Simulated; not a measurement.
# Mn4P4Li4, a composed functional +U: a self-consistent calculation at fixed positions

Program: an electronic-structure code (development build), plane waves with its own PAW datasets. The cell is strained, with displaced atoms. It was generated, and needn't be a real material.

## Input

Lengths are in Å, energies in eV and positions fractional. Keys for the starting density, mixing and convergence are left out.

```yaml
crystal:
  lattice:
    - [4.150079, -0.016791, -5.965773]
    - [-0.042717, 4.134464, -0.017988]
    - [4.099101, -0.068643, 5.930404]
  atoms:
    - { symbol: Mn, position: [0.000378, 0.979015, 0.987193] }
    - { symbol: Mn, position: [0.49649, 0.005486, 0.498342] }
    - { symbol: Mn, position: [0.248877, 0.493987, 0.240182] }
    - { symbol: Mn, position: [0.748467, 0.508159, 0.754256] }
    - { symbol: P, position: [0.118025, 0.510787, 0.868268] }
    - { symbol: P, position: [0.634036, 0.505043, 0.394625] }
    - { symbol: P, position: [0.13926, 0.996983, 0.384796] }
    - { symbol: P, position: [0.622385, 0.997366, 0.865548] }
    - { symbol: Li, position: [0.263596, 0.987545, 0.752341] }
    - { symbol: Li, position: [0.755091, 0.006579, 0.268186] }
    - { symbol: Li, position: [0.990205, 0.507868, 0.500122] }
    - { symbol: Li, position: [0.516754, 0.520587, 0.022485] }
kpoints:
  mp_grid: { grid: [3, 4, 3], shift: [0.5, 0.5, 0.0] }
magnetization:
  spin_polarized: false
scf:
  occupations: { method: fermi_dirac }
  lower_state_search: "off"
hamiltonian:
  pseudopotentials: { kind: paw }
  xc: { exchange: { rpbe: 0.82, slater: 0.18 }, correlation: pbesol }
  hubbard:
    projectors: all-electron-ortho-atomic
    sites: [{ species: Mn, l: d, u_eff: 5.73 }]
total_charge: 2
basis:
  ecutwfc: 420
```

## Result

- Free energy: -19392.6087 eV per cell, -1616.0507 eV per atom (its zero depends on the PAW datasets)
- Energy extrapolated to zero smearing: -19392.5350 eV per cell
- Valence electrons: 90
- k-points at the start of the run: 18
- Spin: not polarised

Electrons near each atom are the smooth valence density's integral over a sphere (radii in Å: Mn 1.40, P 1.39, Li 1.40). The spheres may overlap, only waves up to 11 Å⁻¹ are summed, and the values aren't ionic charges.

| Atom | Electrons |
|---|---|
| Mn 1 | 14.10 |
| Mn 2 | 14.21 |
| Mn 3 | 14.07 |
| Mn 4 | 14.23 |
| P 5 | 4.47 |
| P 6 | 4.50 |
| P 7 | 4.41 |
| P 8 | 4.46 |
| Li 9 | 2.79 |
| Li 10 | 2.67 |
| Li 11 | 2.79 |
| Li 12 | 2.66 |

Eigenvalues of the Hubbard occupation matrices (for one spin):

- Mn 1 3d: 0.07 0.10 0.77 0.93 0.95
- Mn 2 3d: 0.08 0.11 0.79 0.88 0.96
- Mn 3 3d: 0.08 0.08 0.81 0.92 0.93
- Mn 4 3d: 0.09 0.10 0.80 0.88 0.96

Long-wave Fourier components of the smooth valence density, as its integral over the cell times exp(-iG·r), in electrons:

| h k l | d, Å | Re | Im |
|---|---|---|---|
| 1 0 0 | 6.806 | -0.17 | 0.08 |
| 0 0 1 | 6.750 | 0.08 | 1.50 |
| 1 0 -1 | 5.948 | 44.1 | -1.50 |
| 0 1 0 | 4.134 | -0.09 | 2.22 |
| 1 0 1 | 4.124 | 0.01 | 0.59 |
| 2 0 -1 | 3.586 | -0.51 | -1.92 |
| 1 0 -2 | 3.562 | 2.40 | -1.83 |
| 0 1 -1 | 3.560 | 0.18 | 1.13 |
| 1 -1 0 | 3.552 | 0.13 | -2.81 |
| 1 1 0 | 3.514 | -1.35 | 0.77 |
| 0 1 1 | 3.491 | -2.77 | 2.97 |
| 1 1 -1 | 3.409 | 0.13 | 9.52 |
| 2 0 0 | 3.403 | -0.42 | -8.30 |
| 1 -1 -1 | 3.380 | -0.30 | 7.98 |

A later search on this cell and these settings reached a lower state, so the state above isn't the ground state.
